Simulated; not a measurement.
# Cl7Mn2Rb3Co, PBE: a self-consistent calculation at fixed positions

Program: an electronic-structure code (development build), plane waves with its own PAW datasets. The cell is a crystal's, with a point defect. It was generated, and needn't be a real material.

## Input

Lengths are in Å, energies in eV and positions fractional. Keys for the starting density, mixing and convergence are left out.

```yaml
crystal:
  lattice:
    - [0.011301, 5.111686, -0.014013]
    - [5.190053, 0.011301, 0.006955]
    - [2.582676, 2.59776, -13.491981]
  atoms:
    - { symbol: Cl, position: [0.995945, 0.001044, 0.007407] }
    - { symbol: Mn, position: [0.400325, 0.398249, 0.210372] }
    - { symbol: Mn, position: [0.598548, 0.597883, 0.796763] }
    - { symbol: Cl, position: [0.584231, 0.101592, 0.81872] }
    - { symbol: Cl, position: [0.073882, 0.59489, 0.815621] }
    - { symbol: Cl, position: [0.401991, 0.906951, 0.188651] }
    - { symbol: Cl, position: [0.878433, 0.415214, 0.191543] }
    - { symbol: Cl, position: [0.31427, 0.294347, 0.394188] }
    - { symbol: Cl, position: [0.683052, 0.67963, 0.606155] }
    - { symbol: Rb, position: [0.488056, 0.499919, 0.999641] }
    - { symbol: Rb, position: [0.175844, 0.203776, 0.634738] }
    - { symbol: Rb, position: [0.832975, 0.825983, 0.358304] }
    - { symbol: Co, position: [0.275454, 0.809884, 0.475614] }
kpoints:
  mp_grid: { grid: [4, 4, 2], shift: [0.5, 0.5, 0.0] }
magnetization:
  spin_polarized: false
scf:
  occupations: { method: fermi_dirac }
  lower_state_search: "off"
hamiltonian:
  pseudopotentials: { kind: paw }
  xc: pbe
basis:
  ecutwfc: 420
```

## Result

- Free energy: -30286.1643 eV per cell, -2329.7049 eV per atom (its zero depends on the PAW datasets)
- Energy extrapolated to zero smearing: -30285.6338 eV per cell
- Valence electrons: 123
- k-points at the start of the run: 16
- Spin: not polarised

Electrons near each atom are the smooth valence density's integral over a sphere (radii in Å: Cl 1.28, Mn 1.40, Rb 1.40, Co 1.39). The spheres may overlap, only waves up to 11 Å⁻¹ are summed, and the values aren't ionic charges.

| Atom | Electrons |
|---|---|
| Cl 1 | 6.13 |
| Mn 2 | 14.01 |
| Mn 3 | 13.96 |
| Cl 4 | 6.16 |
| Cl 5 | 6.17 |
| Cl 6 | 6.16 |
| Cl 7 | 6.18 |
| Cl 8 | 6.18 |
| Cl 9 | 6.14 |
| Rb 10 | 7.48 |
| Rb 11 | 7.45 |
| Rb 12 | 7.48 |
| Co 13 | 15.99 |

Long-wave Fourier components of the smooth valence density, as its integral over the cell times exp(-iG·r), in electrons:

| h k l | d, Å | Re | Im |
|---|---|---|---|
| 0 0 1 | 13.488 | -4.28 | -3.48 |
| 0 0 2 | 6.744 | -11.4 | 5.94 |
| 0 1 0 | 5.099 | -15.2 | 13.1 |
| 0 1 1 | 5.094 | -20.9 | -15.6 |
| 1 0 1 | 5.027 | -18.4 | 15.8 |
| 1 0 0 | 5.017 | -22.4 | -14.5 |
| 0 1 -1 | 4.500 | -2.38 | -10.1 |
| 0 0 3 | 4.496 | -24.3 | -3.96 |
| 0 1 2 | 4.490 | 7.63 | 15.0 |
| 1 0 2 | 4.454 | 8.11 | -16.0 |
| 1 0 -1 | 4.434 | 9.11 | 14.4 |
| 0 1 -2 | 3.745 | 31.1 | 10.5 |
| 0 1 3 | 3.735 | 22.8 | -16.7 |
| 1 0 3 | 3.721 | 18.0 | 10.1 |

This state isn't known to be the ground state.
